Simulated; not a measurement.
# Na2Ce2Cl5, PBE: a self-consistent calculation at fixed positions

Program: an electronic-structure code (development build), plane waves with its own PAW datasets. The cell is a crystal's, with a point defect. It was generated, and needn't be a real material.

## Input

Lengths are in Å, energies in eV and positions fractional. Keys for the starting density, mixing and convergence are left out.

```yaml
crystal:
  lattice:
    - [6.911062, -0.002197, -0.128579]
    - [-3.457434, 5.948714, 0.089244]
    - [-3.577292, 2.010781, 6.471814]
  atoms:
    - { symbol: Na, position: [0.187881, 0.896789, 0.418755] }
    - { symbol: Na, position: [0.817713, 0.129351, 0.560814] }
    - { symbol: Ce, position: [0.319276, 0.681457, 0.052159] }
    - { symbol: Ce, position: [0.689138, 0.322917, 0.977244] }
    - { symbol: Cl, position: [0.434345, 0.920931, 0.259509] }
    - { symbol: Cl, position: [0.067494, 0.303216, 0.264531] }
    - { symbol: Cl, position: [0.709211, 0.544556, 0.277713] }
    - { symbol: Cl, position: [0.960581, 0.738326, 0.774487] }
    - { symbol: Cl, position: [0.302923, 0.428543, 0.802926] }
kpoints:
  mp_grid: { grid: [3, 3, 3], shift: [0.5, 0.0, 0.0] }
magnetization:
  spin_polarized: false
scf:
  occupations: { method: fermi_dirac }
  lower_state_search: "off"
hamiltonian:
  pseudopotentials: { kind: paw }
  xc: pbe
basis:
  ecutwfc: 420
```

## Result

- Free energy: -21533.4840 eV per cell, -2392.6093 eV per atom (its zero depends on the PAW datasets)
- Energy extrapolated to zero smearing: -21533.1388 eV per cell
- Valence electrons: 77
- k-points at the start of the run: 14
- Spin: not polarised

Electrons near each atom are the smooth valence density's integral over a sphere (radii in Å: Na 1.40, Ce 1.40, Cl 1.28). The spheres may overlap, only waves up to 11 Å⁻¹ are summed, and the values aren't ionic charges.

| Atom | Electrons |
|---|---|
| Na 1 | 8.26 |
| Na 2 | 8.21 |
| Ce 3 | 9.62 |
| Ce 4 | 9.47 |
| Cl 5 | 6.40 |
| Cl 6 | 6.39 |
| Cl 7 | 6.23 |
| Cl 8 | 6.38 |
| Cl 9 | 6.25 |

Long-wave Fourier components of the smooth valence density, as its integral over the cell times exp(-iG·r), in electrons:

| h k l | d, Å | Re | Im |
|---|---|---|---|
| 0 0 1 | 6.396 | 4.57 | -8.82 |
| 1 -1 -1 | 5.764 | -5.21 | -7.47 |
| 0 1 0 | 5.667 | -3.74 | 1.29 |
| 1 0 0 | 5.657 | 1.42 | -3.02 |
| 1 0 -1 | 5.136 | -6.42 | -7.27 |
| 0 1 1 | 5.074 | -14.4 | -2.10 |
| 1 -1 0 | 4.990 | -13.1 | -0.48 |
| 1 -1 -2 | 3.809 | -26.5 | -3.26 |
| 0 1 -1 | 3.719 | -18.6 | 3.72 |
| 1 0 1 | 3.689 | -14.2 | 2.65 |
| 2 -1 -1 | 3.454 | 7.36 | 3.00 |
| 1 -2 -1 | 3.439 | 17.1 | -1.48 |
| 1 1 0 | 3.438 | 16.3 | -4.08 |
| 1 0 -2 | 3.271 | -8.40 | 2.45 |

This state isn't known to be the ground state.
